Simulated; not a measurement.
# Tb4Pt4Ga4, r2SCAN: a self-consistent calculation at fixed positions

Program: an electronic-structure code (development build), plane waves with its own PAW datasets. The cell is strained, with displaced atoms. It was generated, and needn't be a real material.

## Input

Lengths are in Å, energies in eV and positions fractional. Keys for the starting density, mixing and convergence are left out.

```yaml
crystal:
  lattice:
    - [6.879118, 0.013501, 0.03323]
    - [0.008623, 4.411515, 0.045335]
    - [0.036771, 0.078541, 7.570409]
  atoms:
    - { symbol: Tb, position: [0.980912, 0.252677, 0.684496] }
    - { symbol: Tb, position: [0.519855, 0.726009, 0.208713] }
    - { symbol: Tb, position: [0.476031, 0.246247, 0.796599] }
    - { symbol: Tb, position: [0.017615, 0.721451, 0.303627] }
    - { symbol: Pt, position: [0.205437, 0.232101, 0.093124] }
    - { symbol: Pt, position: [0.281298, 0.745632, 0.60382] }
    - { symbol: Pt, position: [0.702841, 0.24856, 0.400566] }
    - { symbol: Pt, position: [0.77045, 0.774991, 0.904701] }
    - { symbol: Ga, position: [0.318958, 0.253277, 0.412291] }
    - { symbol: Ga, position: [0.165849, 0.744972, 0.906208] }
    - { symbol: Ga, position: [0.816231, 0.252291, 0.092222] }
    - { symbol: Ga, position: [0.671552, 0.734643, 0.584825] }
kpoints:
  mp_grid: { grid: [3, 4, 3], shift: [0.5, 0.5, 0.0] }
magnetization:
  spin_polarized: false
scf:
  occupations: { method: fermi_dirac, width: 0.0524 }
  lower_state_search: standard
hamiltonian:
  pseudopotentials: { kind: paw }
  xc: r2scan
basis:
  ecutwfc: 500
```

## Result

- Free energy: -105126.6527 eV per cell, -8760.5544 eV per atom (its zero depends on the PAW datasets)
- Energy extrapolated to zero smearing: -105126.5849 eV per cell
- Valence electrons: 200
- k-points at the start of the run: 18
- Spin: not polarised

Electrons near each atom are the smooth valence density's integral over a sphere (radii in Å: Tb 1.40, Pt 1.40, Ga 1.40). The spheres may overlap, only waves up to 11 Å⁻¹ are summed, and the values aren't ionic charges.

| Atom | Electrons |
|---|---|
| Tb 1 | 16.86 |
| Tb 2 | 16.90 |
| Tb 3 | 16.89 |
| Tb 4 | 16.87 |
| Pt 5 | 17.16 |
| Pt 6 | 17.22 |
| Pt 7 | 17.24 |
| Pt 8 | 17.16 |
| Ga 9 | 12.32 |
| Ga 10 | 12.32 |
| Ga 11 | 12.31 |
| Ga 12 | 12.32 |

Long-wave Fourier components of the smooth valence density, as its integral over the cell times exp(-iG·r), in electrons:

| h k l | d, Å | Re | Im |
|---|---|---|---|
| 0 0 1 | 7.569 | -2.85 | -0.16 |
| 1 0 0 | 6.879 | -1.07 | 0.12 |
| 1 0 1 | 5.115 | 10.9 | 0.44 |
| 1 0 -1 | 5.066 | 6.08 | 0.91 |
| 0 1 0 | 4.411 | -2.91 | -0.53 |
| 0 1 1 | 3.846 | 3.37 | 4.45 |
| 0 0 2 | 3.784 | -7.98 | -0.54 |
| 0 1 -1 | 3.777 | 5.12 | -3.45 |
| 1 1 0 | 3.719 | -0.58 | 0.21 |
| 1 -1 0 | 3.707 | 0.76 | 0.76 |
| 2 0 0 | 3.439 | -17.6 | -6.71 |
| 1 1 1 | 3.368 | -11.8 | 0.69 |
| 1 -1 -1 | 3.345 | 13.0 | 0.60 |
| 1 0 2 | 3.329 | -6.61 | -2.26 |

This state isn't known to be the ground state.
